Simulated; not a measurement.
# Pd3Ta, PBE with spin-orbit coupling: a self-consistent calculation at fixed positions

Program: an electronic-structure code (development build), plane waves with its own PAW datasets. The cell is strained, with displaced atoms. It was generated, and needn't be a real material.

## Input

Lengths are in Å, energies in eV and positions fractional. Keys for the starting density, mixing and convergence are left out.

```yaml
crystal:
  lattice:
    - [-0.003768, 3.9402, -0.010253]
    - [3.913275, -0.003768, -0.000284]
    - [1.955045, 1.978757, -4.025356]
  atoms:
    - { symbol: Pd, position: [0.756499, 0.240987, 0.501783], spin: 1, spin_axis: [0.39956, 0.40441, -0.82268] }
    - { symbol: Pd, position: [0.249, 0.754724, 0.490377], spin: 1, spin_axis: [0.39956, 0.40441, -0.82268] }
    - { symbol: Ta, position: [0.995588, 0.998139, 0.001259] }
    - { symbol: Pd, position: [0.499101, 0.511628, 0.994493], spin: 1, spin_axis: [0.39956, 0.40441, -0.82268] }
kpoints:
  mp_grid: { grid: [5, 5, 5], shift: [0.5, 0.5, 0.0] }
magnetization:
  noncollinear: true
  spin_orbit: true
scf:
  occupations: { method: fermi_dirac }
hamiltonian:
  pseudopotentials: { kind: paw_fr }
  xc: pbe
basis:
  ecutwfc: 420
```

## Result

- Free energy: -30881.4971 eV per cell, -7720.3743 eV per atom (its zero depends on the PAW datasets)
- Energy extrapolated to zero smearing: -30881.4657 eV per cell
- Valence electrons: 67
- k-points at the start of the run: 125
- Spin: spinor wavefunctions, with every site's spin moment under 0.01 μB

Electrons near each atom are the smooth valence density's integral over a sphere (radii in Å: Pd 1.40, Ta 1.40). The spheres may overlap, only waves up to 11 Å⁻¹ are summed, and the values aren't ionic charges.

| Atom | Electrons |
|---|---|
| Pd 1 | 17.48 |
| Pd 2 | 17.48 |
| Ta 3 | 11.06 |
| Pd 4 | 17.50 |

Long-wave Fourier components of the smooth valence density, as the integral over the cell of the density times exp(-iG·r), in electrons:

| h k l | d, Å | Re | Im |
|---|---|---|---|
| 0 0 1 | 4.020 | -5.42 | -0.28 |
| 1 0 1 | 3.546 | -6.91 | -0.39 |
| 1 0 0 | 3.531 | -4.75 | 0.13 |
| 0 1 1 | 3.519 | -5.54 | 0.53 |
| 0 1 0 | 3.518 | -4.20 | 1.06 |
| 1 -1 0 | 2.779 | -4.98 | 1.62 |
| 1 1 1 | 2.774 | -5.01 | -0.62 |
| 1 -1 1 | 2.290 | 30.8 | 0.93 |
| 1 1 2 | 2.287 | 30.8 | 0.92 |
| 1 -1 -1 | 2.282 | 30.8 | -0.48 |
| 1 1 0 | 2.279 | 30.7 | -0.49 |
| 1 0 2 | 2.221 | -2.74 | -0.54 |
| 0 1 2 | 2.211 | -4.85 | -0.01 |
| 0 1 -1 | 2.211 | -5.65 | 1.02 |

This state isn't known to be the ground state.
